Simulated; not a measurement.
# Nb4S4C2, PBE: a self-consistent calculation at fixed positions

Program: an electronic-structure code (development build), plane waves with its own PAW datasets. The cell is strained, with displaced atoms. It was generated, and needn't be a real material.

## Input

Lengths are in Å, energies in eV and positions fractional. Keys for the starting density, mixing and convergence are left out.

```yaml
crystal:
  lattice:
    - [4.941738, 2.832088, 0.018673]
    - [-1.667416, 2.867024, 0.00077]
    - [0.023404, 0.015837, 8.558006]
  atoms:
    - { symbol: Nb, position: [0.169778, 0.503296, 0.141486] }
    - { symbol: Nb, position: [0.669053, 0.999654, 0.140489] }
    - { symbol: Nb, position: [0.334239, 0.99114, 0.862211] }
    - { symbol: Nb, position: [0.836876, 0.492499, 0.868318] }
    - { symbol: S, position: [0.163987, 0.491967, 0.667738] }
    - { symbol: S, position: [0.673238, 0.984045, 0.669569] }
    - { symbol: S, position: [0.334459, 0.008036, 0.335988] }
    - { symbol: S, position: [0.83573, 0.506856, 0.338122] }
    - { symbol: C, position: [0.005799, 0.005551, 0.005713] }
    - { symbol: C, position: [0.498338, 0.508942, 0.007219] }
kpoints:
  mp_grid: { grid: [3, 5, 2], shift: [0.0, 0.5, 0.0] }
magnetization:
  spin_polarized: false
scf:
  occupations: { method: fermi_dirac }
  lower_state_search: "off"
hamiltonian:
  pseudopotentials: { kind: paw }
  xc: pbe
basis:
  ecutwfc: 420
```

## Result

- Free energy: -22328.1611 eV per cell, -2232.8161 eV per atom (its zero depends on the PAW datasets)
- Energy extrapolated to zero smearing: -22328.1197 eV per cell
- Valence electrons: 84
- k-points at the start of the run: 16
- Spin: not polarised

Electrons near each atom are the smooth valence density's integral over a sphere (radii in Å: Nb 1.40, S 1.32, C 1.06). The spheres may overlap, only waves up to 11 Å⁻¹ are summed, and the values aren't ionic charges.

| Atom | Electrons |
|---|---|
| Nb 1 | 11.56 |
| Nb 2 | 11.53 |
| Nb 3 | 11.48 |
| Nb 4 | 11.51 |
| S 5 | 5.34 |
| S 6 | 5.33 |
| S 7 | 5.35 |
| S 8 | 5.33 |
| C 9 | 3.97 |
| C 10 | 3.96 |

Long-wave Fourier components of the smooth valence density, as its integral over the cell times exp(-iG·r), in electrons:

| h k l | d, Å | Re | Im |
|---|---|---|---|
| 0 0 1 | 8.558 | 27.1 | -0.71 |
| 1 0 0 | 5.696 | 0.38 | -0.15 |
| 1 0 1 | 4.756 | 0.07 | 0.20 |
| 1 0 -1 | 4.727 | -0.02 | -0.18 |
| 0 0 2 | 4.279 | -7.46 | -0.01 |
| 1 0 2 | 3.432 | 0.23 | 0.57 |
| 1 0 -2 | 3.410 | 0.21 | 0.31 |
| 0 1 0 | 3.317 | -0.02 | 0.42 |
| 0 1 1 | 3.093 | -0.17 | 0.34 |
| 0 1 -1 | 3.092 | -0.04 | -0.08 |
| 1 -1 0 | 2.874 | -13.2 | 0.76 |
| 1 1 0 | 2.858 | -12.8 | -0.35 |
| 0 0 3 | 2.853 | -7.61 | 0.20 |
| 2 0 0 | 2.848 | -13.0 | 0.40 |

This state isn't known to be the ground state.
